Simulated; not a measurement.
# Mg8B4, PBE: a self-consistent calculation at fixed positions

Program: an electronic-structure code (development build), plane waves with its own PAW datasets. The cell is a known structure type with other elements put in, then strained and with its atoms displaced. It was generated, and needn't be a real material.

## Input

Lengths are in Å, energies in eV and positions fractional. Keys for the starting density, mixing and convergence are left out.

```yaml
crystal:
  lattice:
    - [5.615509, -0.12384, 0.048347]
    - [-0.090938, 4.044693, -0.004805]
    - [0.066365, -0.008982, 7.741014]
  atoms:
    - { symbol: Mg, position: [0.147391, 0.22863, 0.588433] }
    - { symbol: Mg, position: [0.339317, 0.762475, 0.06057] }
    - { symbol: Mg, position: [0.660739, 0.330104, 0.932696] }
    - { symbol: Mg, position: [0.860155, 0.750194, 0.43405] }
    - { symbol: Mg, position: [0.021272, 0.259534, 0.200703] }
    - { symbol: Mg, position: [0.474681, 0.748972, 0.685707] }
    - { symbol: Mg, position: [0.532546, 0.174022, 0.306957] }
    - { symbol: Mg, position: [0.994434, 0.750314, 0.815625] }
    - { symbol: B, position: [0.770352, 0.262675, 0.606123] }
    - { symbol: B, position: [0.76186, 0.717918, 0.064926] }
    - { symbol: B, position: [0.246786, 0.246529, 0.890647] }
    - { symbol: B, position: [0.226312, 0.736098, 0.404974] }
kpoints:
  mp_grid: { grid: [3, 5, 3], shift: [0.0, 0.5, 0.5] }
magnetization:
  spin_polarized: false
scf:
  occupations: { method: fermi_dirac }
  lower_state_search: "off"
hamiltonian:
  pseudopotentials: { kind: paw }
  xc: pbe
basis:
  ecutwfc: 420
```

## Result

- Free energy: -16006.7373 eV per cell, -1333.8948 eV per atom (its zero depends on the PAW datasets)
- Energy extrapolated to zero smearing: -16006.6655 eV per cell
- Valence electrons: 92
- k-points at the start of the run: 23
- Spin: not polarised

Electrons near each atom are the smooth valence density's integral over a sphere (radii in Å: Mg 1.40, B 1.15). The spheres may overlap, only waves up to 11 Å⁻¹ are summed, and the values aren't ionic charges.

| Atom | Electrons |
|---|---|
| Mg 1 | 9.35 |
| Mg 2 | 9.19 |
| Mg 3 | 9.46 |
| Mg 4 | 9.34 |
| Mg 5 | 9.00 |
| Mg 6 | 9.01 |
| Mg 7 | 8.98 |
| Mg 8 | 9.19 |
| B 9 | 2.53 |
| B 10 | 2.61 |
| B 11 | 2.54 |
| B 12 | 2.55 |

Long-wave Fourier components of the smooth valence density, as its integral over the cell times exp(-iG·r), in electrons:

| h k l | d, Å | Re | Im |
|---|---|---|---|
| 0 0 1 | 7.740 | 0.56 | 1.84 |
| 1 0 0 | 5.611 | 2.71 | -0.72 |
| 1 0 1 | 4.580 | -3.96 | -0.04 |
| 1 0 -1 | 4.506 | -7.42 | -0.30 |
| 0 1 0 | 4.042 | 0.26 | 1.97 |
| 0 0 2 | 3.870 | -0.32 | 0.33 |
| 0 1 -1 | 3.585 | 5.82 | 4.62 |
| 0 1 1 | 3.580 | -16.1 | -3.21 |
| 1 -1 0 | 3.351 | -3.00 | -3.14 |
| 1 1 0 | 3.212 | -0.13 | -4.76 |
| 1 0 2 | 3.212 | -15.7 | 2.70 |
| 1 0 -2 | 3.161 | 14.6 | 0.80 |
| 1 -1 1 | 3.088 | -10.8 | 1.95 |
| 1 -1 -1 | 3.062 | -13.9 | -8.64 |

This state isn't known to be the ground state.
